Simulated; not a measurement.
# Th2S2O2, PBE: a self-consistent calculation at fixed positions

Program: an electronic-structure code (development build), plane waves with its own PAW datasets. The cell is a known structure type with other elements put in, then strained and with its atoms displaced. It was generated, and needn't be a real material.

## Input

Lengths are in Å, energies in eV and positions fractional. Keys for the starting density, mixing and convergence are left out.

```yaml
crystal:
  lattice:
    - [3.938753, 0.000169, -0.010953]
    - [0.000169, 3.937103, 0.007651]
    - [-0.019137, 0.013369, 6.870458]
  atoms:
    - { symbol: Th, position: [0.258088, 0.198011, 0.19754] }
    - { symbol: Th, position: [0.728513, 0.758303, 0.810982] }
    - { symbol: S, position: [0.223613, 0.281119, 0.637332] }
    - { symbol: S, position: [0.755661, 0.719819, 0.365099] }
    - { symbol: O, position: [0.727513, 0.220714, 0.995015] }
    - { symbol: O, position: [0.259826, 0.754128, 0.011879] }
kpoints:
  mp_grid: { grid: [5, 5, 3], shift: [0.5, 0.5, 0.5] }
magnetization:
  spin_polarized: false
scf:
  occupations: { method: fermi_dirac }
  lower_state_search: "off"
hamiltonian:
  pseudopotentials: { kind: paw }
  xc: pbe
basis:
  ecutwfc: 420
```

## Result

- Free energy: -29419.1104 eV per cell, -4903.1851 eV per atom (its zero depends on the PAW datasets)
- Energy extrapolated to zero smearing: -29419.1104 eV per cell
- Valence electrons: 48
- k-points at the start of the run: 38
- Spin: not polarised

Electrons near each atom are the smooth valence density's integral over a sphere (radii in Å: Th 1.40, S 1.32, O 0.95). The spheres may overlap, only waves up to 11 Å⁻¹ are summed, and the values aren't ionic charges.

| Atom | Electrons |
|---|---|
| Th 1 | 8.63 |
| Th 2 | 8.60 |
| S 3 | 5.40 |
| S 4 | 5.41 |
| O 5 | 5.79 |
| O 6 | 5.80 |

Long-wave Fourier components of the smooth valence density, as its integral over the cell times exp(-iG·r), in electrons:

| h k l | d, Å | Re | Im |
|---|---|---|---|
| 0 0 1 | 6.870 | 11.1 | -0.37 |
| 1 0 0 | 3.939 | -1.40 | -0.04 |
| 0 1 0 | 3.937 | 1.86 | 0.39 |
| 0 0 2 | 3.435 | 1.28 | -0.01 |
| 1 0 -1 | 3.425 | 2.90 | 0.18 |
| 0 1 1 | 3.422 | -0.99 | -0.91 |
| 0 1 -1 | 3.410 | 5.88 | 1.61 |
| 1 0 1 | 3.409 | -6.36 | 0.09 |
| 1 1 0 | 2.785 | -2.73 | -0.45 |
| 1 -1 0 | 2.784 | 2.16 | 0.05 |
| 1 0 -2 | 2.596 | 7.89 | 0.70 |
| 0 1 2 | 2.593 | -6.35 | -0.23 |
| 1 -1 -1 | 2.587 | -6.45 | -0.21 |
| 0 1 -2 | 2.583 | 6.68 | 0.56 |

This state isn't known to be the ground state.
